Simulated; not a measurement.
# Cu2O4H4, PBE: a self-consistent calculation at fixed positions

Program: an electronic-structure code (development build), plane waves with its own PAW datasets. The cell is strained, with displaced atoms. It was generated, and needn't be a real material.

## Input

Lengths are in Å, energies in eV and positions fractional. Keys for the starting density, mixing and convergence are left out.

```yaml
crystal:
  lattice:
    - [2.965065, 0.002742, 0.026734]
    - [1.477604, -5.313529, 0.002417]
    - [-0.047682, -0.010867, -5.265646]
  atoms:
    - { symbol: Cu, position: [0.203762, 0.636671, 0.745314] }
    - { symbol: Cu, position: [0.82205, 0.3677, 0.246358] }
    - { symbol: O, position: [0.551911, 0.88431, 0.744953] }
    - { symbol: O, position: [0.431753, 0.119316, 0.248916] }
    - { symbol: O, position: [0.807124, 0.404965, 0.802835] }
    - { symbol: O, position: [0.191768, 0.593756, 0.297208] }
    - { symbol: H, position: [0.532893, 0.980811, 0.580578] }
    - { symbol: H, position: [0.477244, 0.007404, 0.087308] }
    - { symbol: H, position: [0.930569, 0.204666, 0.802586] }
    - { symbol: H, position: [0.098329, 0.797217, 0.32996] }
kpoints:
  mp_grid: { grid: [6, 4, 4], shift: [0.5, 0.5, 0.5] }
magnetization:
  spin_polarized: false
scf:
  occupations: { method: fermi_dirac, width: 0.1217 }
  lower_state_search: "off"
hamiltonian:
  pseudopotentials: { kind: paw }
  xc: pbe
basis:
  ecutwfc: 420
```

## Result

- Free energy: -15580.3653 eV per cell, -1558.0365 eV per atom (its zero depends on the PAW datasets)
- Energy extrapolated to zero smearing: -15580.2728 eV per cell
- Valence electrons: 66
- k-points at the start of the run: 48
- Spin: not polarised

Electrons near each atom are the smooth valence density's integral over a sphere (radii in Å: Cu 1.40, O 0.95, H 0.66). The spheres may overlap, only waves up to 11 Å⁻¹ are summed, and the values aren't ionic charges.

| Atom | Electrons |
|---|---|
| Cu 1 | 19.00 |
| Cu 2 | 19.04 |
| O 3 | 5.80 |
| O 4 | 5.77 |
| O 5 | 5.75 |
| O 6 | 5.74 |
| H 7 | 0.95 |
| H 8 | 0.88 |
| H 9 | 0.82 |
| H 10 | 0.78 |

Long-wave Fourier components of the smooth valence density, as its integral over the cell times exp(-iG·r), in electrons:

| h k l | d, Å | Re | Im |
|---|---|---|---|
| 0 1 0 | 5.315 | -21.8 | 0.23 |
| 0 0 1 | 5.265 | -0.20 | -0.03 |
| 0 1 1 | 3.748 | -24.1 | -2.62 |
| 0 1 -1 | 3.733 | 23.7 | -3.50 |
| 1 0 0 | 2.857 | 5.14 | -1.28 |
| 1 1 0 | 2.854 | 6.45 | -1.60 |
| 0 2 0 | 2.657 | 0.74 | 0.17 |
| 0 0 2 | 2.632 | -41.9 | 2.85 |
| 1 0 -1 | 2.531 | -14.3 | 5.02 |
| 1 1 -1 | 2.527 | 13.1 | -5.53 |
| 1 1 1 | 2.492 | -13.1 | -0.77 |
| 1 0 1 | 2.492 | 14.5 | 0.75 |
| 0 2 1 | 2.376 | 11.9 | 1.70 |
| 0 2 -1 | 2.369 | -11.7 | 2.98 |

This state isn't known to be the ground state.
